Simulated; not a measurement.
# Br4Se4, a composed functional: a self-consistent calculation at fixed positions

Program: an electronic-structure code (development build), plane waves with its own PAW datasets. The cell is disordered. It was generated, and needn't be a real material.

## Input

Lengths are in Å, energies in eV and positions fractional. Keys for the starting density, mixing and convergence are left out.

```yaml
crystal:
  lattice:
    - [5.966633, -0.469421, 0.672163]
    - [0.427434, 5.743961, -1.099579]
    - [-0.498865, 0.312505, 7.911992]
  atoms:
    - { symbol: Br, position: [0.786471, 0.168398, 0.251795] }
    - { symbol: Br, position: [0.229515, 0.400386, 0.474062] }
    - { symbol: Br, position: [0.545878, 0.896545, 0.884013] }
    - { symbol: Br, position: [0.080838, 0.507901, 0.033496] }
    - { symbol: Se, position: [0.648048, 0.364496, 0.713352] }
    - { symbol: Se, position: [0.802879, 0.711185, 0.439508] }
    - { symbol: Se, position: [0.075063, 0.042581, 0.741421] }
    - { symbol: Se, position: [0.328448, 0.87362, 0.318313] }
kpoints:
  mp_grid: { grid: [3, 3, 3], shift: [0.0, 0.0, 0.5] }
magnetization:
  spin_polarized: false
scf:
  occupations: { method: fermi_dirac, width: 0.033 }
  lower_state_search: "off"
hamiltonian:
  pseudopotentials: { kind: paw }
  xc: { exchange: { rpw86: 0.62, pbe: 0.38 }, correlation: lyp }
total_charge: -2
basis:
  ecutwfc: 420
```

## Result

- Free energy: -33166.1472 eV per cell, -4145.7684 eV per atom (its zero depends on the PAW datasets)
- Energy extrapolated to zero smearing: -33166.1259 eV per cell
- Valence electrons: 94
- k-points at the start of the run: 14
- Spin: not polarised

Electrons near each atom are the smooth valence density's integral over a sphere (radii in Å: Br 1.40, Se 1.40). The spheres may overlap, only waves up to 11 Å⁻¹ are summed, and the values aren't ionic charges.

| Atom | Electrons |
|---|---|
| Br 1 | 5.97 |
| Br 2 | 5.95 |
| Br 3 | 5.93 |
| Br 4 | 5.97 |
| Se 5 | 14.59 |
| Se 6 | 14.56 |
| Se 7 | 14.58 |
| Se 8 | 14.58 |

Long-wave Fourier components of the smooth valence density, as its integral over the cell times exp(-iG·r), in electrons:

| h k l | d, Å | Re | Im |
|---|---|---|---|
| 0 0 1 | 7.833 | -19.7 | 6.01 |
| 1 0 0 | 6.015 | 3.63 | 4.67 |
| 0 1 0 | 5.794 | 7.92 | 4.99 |
| 0 1 -1 | 5.039 | -17.9 | -7.03 |
| 1 0 1 | 4.872 | -8.03 | -2.55 |
| 1 0 -1 | 4.676 | 7.68 | -8.57 |
| 0 1 1 | 4.353 | 22.0 | -9.30 |
| 1 -1 0 | 4.212 | 0.48 | -13.2 |
| 1 1 0 | 4.135 | 6.62 | -15.4 |
| 1 -1 1 | 3.948 | -1.94 | 30.0 |
| 0 0 2 | 3.917 | -18.5 | 14.9 |
| 1 1 -1 | 3.783 | 1.14 | -14.2 |
| 1 1 1 | 3.543 | 4.82 | 19.4 |
| 1 -1 -1 | 3.510 | -20.7 | -6.75 |

This state isn't known to be the ground state.
